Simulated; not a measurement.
# Gd2PtSi4Al6, a composed functional +U: a self-consistent calculation at fixed positions

Program: an electronic-structure code (development build), plane waves with its own PAW datasets. The cell is strained, with displaced atoms. It was generated, and needn't be a real material.

## Input

Lengths are in Å, energies in eV and positions fractional. Keys for the starting density, mixing and convergence are left out.

```yaml
crystal:
  lattice:
    - [4.040743, -0.040848, 0.008982]
    - [-2.055747, 3.630569, -0.020824]
    - [-1.995445, 1.146699, 16.881196]
  atoms:
    - { symbol: Gd, position: [0.430514, 0.539466, 0.299708] }
    - { symbol: Gd, position: [0.545187, 0.40221, 0.693132] }
    - { symbol: Pt, position: [0.995321, 0.011115, 0.006338] }
    - { symbol: Si, position: [0.11084, 0.866386, 0.403447] }
    - { symbol: Si, position: [0.853308, 0.10898, 0.600468] }
    - { symbol: Si, position: [0.756998, 0.244011, 0.208554] }
    - { symbol: Si, position: [0.254665, 0.726321, 0.803384] }
    - { symbol: Al, position: [0.825223, 0.191893, 0.446158] }
    - { symbol: Al, position: [0.163802, 0.771424, 0.553397] }
    - { symbol: Al, position: [0.708605, 0.34537, 0.045218] }
    - { symbol: Al, position: [0.260532, 0.652835, 0.95304] }
    - { symbol: Al, position: [0.049973, 0.933734, 0.144178] }
    - { symbol: Al, position: [0.943619, 0.053682, 0.855605] }
kpoints:
  mp_grid: { grid: [5, 5, 1], shift: [0.0, 0.0, 0.0] }
magnetization:
  spin_polarized: false
scf:
  occupations: { method: gaussian, width: 0.1243 }
hamiltonian:
  pseudopotentials: { kind: paw }
  xc: { exchange: { slater: 0.2, pbe: 0.8 }, correlation: pbesol }
  hubbard: { projectors: atomic, sites: [{ species: Gd, l: f, u_eff: 3.59 }] }
basis:
  ecutwfc: 420
```

## Result

- Free energy: -36742.8224 eV per cell, -2826.3710 eV per atom (its zero depends on the PAW datasets)
- Energy extrapolated to zero smearing: -36742.8011 eV per cell
- Valence electrons: 88
- k-points at the start of the run: 13
- Spin: not polarised

Electrons near each atom are the smooth valence density's integral over a sphere (radii in Å: Gd 1.40, Pt 1.40, Si 1.40, Al 1.40). The spheres may overlap, only waves up to 11 Å⁻¹ are summed, and the values aren't ionic charges.

| Atom | Electrons |
|---|---|
| Gd 1 | 16.02 |
| Gd 2 | 16.00 |
| Pt 3 | 17.54 |
| Si 4 | 3.57 |
| Si 5 | 3.59 |
| Si 6 | 3.46 |
| Si 7 | 3.48 |
| Al 8 | 2.23 |
| Al 9 | 2.24 |
| Al 10 | 2.52 |
| Al 11 | 2.45 |
| Al 12 | 2.33 |
| Al 13 | 2.23 |

Eigenvalues of the Hubbard occupation matrices (for one spin):

- Gd 1 4f: 0.00 0.01 0.01 0.94 0.96 0.97 0.99
- Gd 2 4f: 0.00 0.00 0.01 0.94 0.96 0.97 0.99

Long-wave Fourier components of the smooth valence density, as its integral over the cell times exp(-iG·r), in electrons:

| h k l | d, Å | Re | Im |
|---|---|---|---|
| 0 0 1 | 16.890 | 5.69 | -0.95 |
| 0 0 2 | 8.445 | -5.89 | -2.09 |
| 0 0 3 | 5.630 | 35.0 | 0.34 |
| 0 0 4 | 4.223 | 17.2 | -1.73 |
| 0 1 0 | 3.603 | -5.71 | -4.63 |
| 0 1 1 | 3.569 | 24.0 | 1.76 |
| 1 -1 -1 | 3.545 | -6.34 | 4.58 |
| 1 -1 0 | 3.525 | 24.6 | -0.15 |
| 1 0 0 | 3.488 | -5.34 | -1.07 |
| 0 1 -1 | 3.480 | 9.94 | -0.58 |
| 1 0 -1 | 3.464 | 23.3 | 1.51 |
| 1 -1 -2 | 3.416 | 9.25 | 2.20 |
| 0 1 2 | 3.391 | 19.3 | 0.62 |
| 0 0 5 | 3.378 | -5.10 | -5.82 |

This state isn't known to be the ground state.
